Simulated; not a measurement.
# Ti2Ge2Lu2, a composed functional: a self-consistent calculation at fixed positions

Program: an electronic-structure code (development build), plane waves with its own PAW datasets. The cell is a known structure type with other elements put in, then strained and with its atoms displaced. It was generated, and needn't be a real material.

## Input

Lengths are in Å, energies in eV and positions fractional. Keys for the starting density, mixing and convergence are left out.

```yaml
crystal:
  lattice:
    - [4.088757, -0.033438, 0.000576]
    - [-0.033438, 3.905171, 0.003822]
    - [0.001089, 0.007224, 7.573405]
  atoms:
    - { symbol: Ti, position: [0.743836, 0.23466, 0.987046] }
    - { symbol: Ti, position: [0.236346, 0.772207, 0.984596] }
    - { symbol: Ge, position: [0.252403, 0.22117, 0.239127] }
    - { symbol: Ge, position: [0.738594, 0.754909, 0.751607] }
    - { symbol: Lu, position: [0.243609, 0.272392, 0.644253] }
    - { symbol: Lu, position: [0.761721, 0.765066, 0.349426] }
kpoints:
  mp_grid: { grid: [3, 3, 2], shift: [0, 0, 0] }
magnetization:
  spin_polarized: false
scf:
  occupations: { method: cold, width: 0.0149 }
hamiltonian:
  pseudopotentials: { kind: paw }
  xc:
    exchange: pbe
    correlation: pbe
    exx: { coeff: 0.354, omega: 0.205 }
basis:
  ecutwfc: 420
```

## Result

The hybrid ran on the mesh above. Its free energy and density were then corrected to a 5×5×3 mesh, by adding the change that a PBE run showed between the two meshes.

- Free energy: -43058.6645 eV per cell, -7176.4441 eV per atom (its zero depends on the PAW datasets)
- Valence electrons: 102
- k-points at the start of the run: 10
- Spin: not polarised

Electrons near each atom are the smooth valence density's integral over a sphere (radii in Å: Ti 1.40, Ge 1.40, Lu 1.40). The spheres may overlap, only waves up to 11 Å⁻¹ are summed, and the values aren't ionic charges.

| Atom | Electrons |
|---|---|
| Ti 1 | 10.89 |
| Ti 2 | 10.90 |
| Ge 3 | 13.21 |
| Ge 4 | 13.29 |
| Lu 5 | 22.83 |
| Lu 6 | 22.83 |

Long-wave Fourier components of the smooth valence density, as its integral over the cell times exp(-iG·r), in electrons:

| h k l | d, Å | Re | Im |
|---|---|---|---|
| 0 0 1 | 7.573 | -5.01 | 1.43 |
| 1 0 0 | 4.088 | 1.72 | -0.06 |
| 0 1 0 | 3.905 | 3.54 | 0.21 |
| 0 0 2 | 3.787 | -15.8 | 1.37 |
| 1 0 1 | 3.598 | 7.98 | -1.06 |
| 1 0 -1 | 3.597 | -9.78 | 1.13 |
| 0 1 1 | 3.473 | 11.2 | -5.02 |
| 0 1 -1 | 3.468 | -5.89 | 4.76 |
| 1 -1 0 | 2.848 | 38.2 | 1.31 |
| 1 1 0 | 2.800 | -37.7 | 3.00 |
| 1 0 2 | 2.779 | -31.9 | -0.65 |
| 1 0 -2 | 2.778 | 33.0 | -1.85 |
| 0 1 2 | 2.721 | -32.5 | 2.19 |
| 0 1 -2 | 2.716 | 31.9 | -5.24 |

This state isn't known to be the ground state.
